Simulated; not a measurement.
# Os2LuCd2, PBEsol: a self-consistent calculation at fixed positions

Program: an electronic-structure code (development build), plane waves with its own PAW datasets. The cell is a slab in vacuum. It was generated, and needn't be a real material.

## Input

Lengths are in Å, energies in eV and positions fractional. Keys for the starting density, mixing and convergence are left out.

```yaml
crystal:
  lattice:
    - [5.904514, 0.0, 0.0]
    - [1.580663, -3.997064, 0.0]
    - [0.0, 0.0, 19.96991074]
  atoms:
    - { symbol: Os, position: [0.784087, 0.099812, 0.57435964] }
    - { symbol: Os, position: [0.624443, 0.692591, 0.47489161] }
    - { symbol: Lu, position: [0.040778, 0.982206, 0.42564036] }
    - { symbol: Cd, position: [0.413717, 0.291285, 0.49762971] }
    - { symbol: Cd, position: [0.99357, 0.49719, 0.5493599] }
kpoints:
  mp_grid: { grid: [4, 5, 1], shift: [0.0, 0.5, 0.0] }
magnetization:
  spin_polarized: false
scf:
  occupations: { method: fermi_dirac }
  lower_state_search: "off"
hamiltonian:
  pseudopotentials: { kind: paw }
  xc: pbesol
efield:
  axis: 3
  dipole_correction: true
basis:
  ecutwfc: 420
```

## Result

- Free energy: -53470.8553 eV per cell, -10694.1711 eV per atom (its zero depends on the PAW datasets)
- Energy extrapolated to zero smearing: -53470.7065 eV per cell
- Valence electrons: 97
- k-points at the start of the run: 11
- Spin: not polarised

Electrons near each atom are the smooth valence density's integral over a sphere (radii in Å: Os 1.40, Lu 1.40, Cd 1.40). The spheres may overlap, only waves up to 11 Å⁻¹ are summed, and the values aren't ionic charges.

| Atom | Electrons |
|---|---|
| Os 1 | 14.69 |
| Os 2 | 14.73 |
| Lu 3 | 22.63 |
| Cd 4 | 19.25 |
| Cd 5 | 19.24 |

Long-wave Fourier components of the smooth valence density, as its integral over the cell times exp(-iG·r), in electrons:

| h k l | d, Å | Re | Im |
|---|---|---|---|
| 0 0 1 | 19.970 | -90.4 | -0.72 |
| 0 0 2 | 9.985 | 72.5 | 1.14 |
| 0 0 3 | 6.657 | -48.1 | -1.10 |
| 1 0 0 | 5.491 | 16.6 | 8.71 |
| 1 0 1 | 5.294 | -20.3 | -8.57 |
| 1 0 -1 | 5.294 | -6.37 | -6.60 |
| 0 0 4 | 4.992 | 23.2 | 0.53 |
| 1 0 2 | 4.811 | 16.4 | 5.53 |
| 1 0 -2 | 4.811 | -7.45 | 3.65 |
| 1 0 3 | 4.236 | -5.73 | 0.11 |
| 1 0 -3 | 4.236 | 21.2 | -1.45 |
| 1 1 0 | 4.008 | 3.08 | 8.43 |
| 0 1 0 | 3.997 | 4.88 | -9.15 |
| 0 0 5 | 3.994 | -2.60 | 0.51 |

This state isn't known to be the ground state.
